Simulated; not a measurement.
# Al2O2Cl2, a composed functional: a self-consistent calculation at fixed positions

Program: an electronic-structure code (development build), plane waves with its own PAW datasets. The cell is strained, with displaced atoms. It was generated, and needn't be a real material.

## Input

Lengths are in Å, energies in eV and positions fractional. Keys for the starting density, mixing and convergence are left out.

```yaml
crystal:
  lattice:
    - [3.615372, 0.050716, 0.024257]
    - [0.050575, 3.676021, 0.046]
    - [0.051395, 0.097734, 7.532836]
  atoms:
    - { symbol: Al, position: [0.032213, 0.500251, 0.066268] }
    - { symbol: Al, position: [0.492007, 0.012095, 0.921867] }
    - { symbol: O, position: [0.978859, 0.035998, 0.917511] }
    - { symbol: O, position: [0.533772, 0.502448, 0.021239] }
    - { symbol: Cl, position: [0.00919, 0.988762, 0.28697] }
    - { symbol: Cl, position: [0.470894, 0.489935, 0.688725] }
kpoints:
  mp_grid: { grid: [3, 3, 2], shift: [0, 0, 0] }
magnetization:
  spin_polarized: false
scf:
  occupations: { method: gaussian, width: 0.0118 }
hamiltonian:
  pseudopotentials: { kind: paw }
  xc:
    exchange: pbe
    correlation: pbe
    exx: { coeff: 0.176, omega: 0.106 }
basis:
  ecutwfc: 420
```

## Result

The hybrid ran on the mesh above. Its free energy and density were then corrected to a 5×5×3 mesh, by adding the change that a PBE run showed between the two meshes.

- Free energy: -4376.8588 eV per cell, -729.4765 eV per atom (its zero depends on the PAW datasets)
- Valence electrons: 32
- k-points at the start of the run: 10
- Spin: not polarised

Electrons near each atom are the smooth valence density's integral over a sphere (radii in Å: Al 1.40, O 0.95, Cl 1.28). The spheres may overlap, only waves up to 11 Å⁻¹ are summed, and the values aren't ionic charges.

| Atom | Electrons |
|---|---|
| Al 1 | 2.92 |
| Al 2 | 3.32 |
| O 3 | 5.86 |
| O 4 | 5.91 |
| Cl 5 | 6.22 |
| Cl 6 | 6.27 |

Long-wave Fourier components of the smooth valence density, as its integral over the cell times exp(-iG·r), in electrons:

| h k l | d, Å | Re | Im |
|---|---|---|---|
| 0 0 1 | 7.530 | 10.7 | 2.08 |
| 0 0 2 | 3.765 | 1.07 | 1.87 |
| 0 1 0 | 3.674 | -0.16 | -1.12 |
| 1 0 0 | 3.614 | 0.09 | 0.47 |
| 0 1 1 | 3.335 | 1.03 | -5.12 |
| 1 0 1 | 3.275 | 0.34 | -3.16 |
| 0 1 -1 | 3.270 | -1.17 | 3.24 |
| 1 0 -1 | 3.242 | -0.14 | 6.56 |
| 0 1 2 | 2.663 | -1.83 | 7.70 |
| 1 0 2 | 2.624 | -2.79 | 8.87 |
| 1 1 0 | 2.613 | 13.4 | -0.55 |
| 0 1 -2 | 2.597 | -3.04 | -8.37 |
| 1 0 -2 | 2.591 | -1.72 | -5.57 |
| 1 -1 0 | 2.542 | 12.8 | 0.61 |

This state isn't known to be the ground state.
